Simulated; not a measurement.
# Pd2Hg4, LDA: a self-consistent calculation at fixed positions

Program: an electronic-structure code (development build), plane waves with its own PAW datasets. The cell is a known structure type with other elements put in, at an estimated volume. It was generated, and needn't be a real material.

## Input

Lengths are in Å, energies in eV and positions fractional. Keys for the starting density, mixing and convergence are left out.

```yaml
crystal:
  lattice:
    - [-2.31664176, 3.69134706, 4.05855903]
    - [4.63328351, 0.0, 0.0]
    - [2.31664176, 3.69134706, -4.05855903]
  atoms:
    - { symbol: Pd, position: [0.8, 0.55, 0.7], spin: 1, spin_axis: [-0.64197, 0.10601, -0.75936] }
    - { symbol: Pd, position: [0.2, 0.45, 0.3], spin: 1, spin_axis: [-0.57723, 0.17816, 0.79691] }
    - { symbol: Hg, position: [0.22, 0.16, 0.9] }
    - { symbol: Hg, position: [0.6, 0.16, 0.28] }
    - { symbol: Hg, position: [0.78, 0.84, 0.1] }
    - { symbol: Hg, position: [0.4, 0.84, 0.72] }
kpoints:
  mp_grid: { grid: [4, 5, 4], shift: [0.5, 0.0, 0.5] }
magnetization:
  noncollinear: true
  spin_orbit: false
scf:
  occupations: { method: methfessel_paxton, width: 0.124 }
hamiltonian:
  pseudopotentials: { kind: paw }
  xc: lda
basis:
  ecutwfc: 420
```

## Result

- Free energy: -67776.2740 eV per cell, -11296.0457 eV per atom (its zero depends on the PAW datasets)
- Energy extrapolated to zero smearing: -67776.2730 eV per cell
- Valence electrons: 116
- k-points at the start of the run: 26
- Spin: spinor wavefunctions, with every site's spin moment under 0.01 μB

Electrons near each atom are the smooth valence density's integral over a sphere (radii in Å: Pd 1.40, Hg 1.40). The spheres may overlap, only waves up to 11 Å⁻¹ are summed, and the values aren't ionic charges.

| Atom | Electrons |
|---|---|
| Pd 1 | 16.90 |
| Pd 2 | 16.90 |
| Hg 3 | 18.61 |
| Hg 4 | 18.61 |
| Hg 5 | 18.61 |
| Hg 6 | 18.61 |

Long-wave Fourier components of the smooth valence density, as its integral over the cell times exp(-iG·r), in electrons:

| h k l | d, Å | Re | Im |
|---|---|---|---|
| 0 0 1 | 5.462 | 11.6 | 0.00 |
| 1 0 0 | 5.462 | -11.6 | 0.00 |
| 1 0 -1 | 4.059 | -3.14 | 0.00 |
| 0 1 0 | 4.024 | 5.83 | 0.00 |
| 1 -1 -1 | 4.024 | 5.82 | 0.00 |
| 1 0 1 | 3.691 | 15.3 | 0.00 |
| 0 1 -1 | 2.821 | 28.7 | 0.00 |
| 1 1 0 | 2.821 | -28.7 | 0.00 |
| 1 -1 -2 | 2.821 | 28.7 | 0.00 |
| 2 -1 -1 | 2.821 | -28.7 | 0.00 |
| 0 0 2 | 2.731 | -31.6 | 0.00 |
| 2 0 0 | 2.731 | -31.6 | 0.00 |
| 0 1 2 | 2.720 | 38.2 | 0.00 |
| 1 1 1 | 2.720 | 38.1 | 0.00 |

This state isn't known to be the ground state.
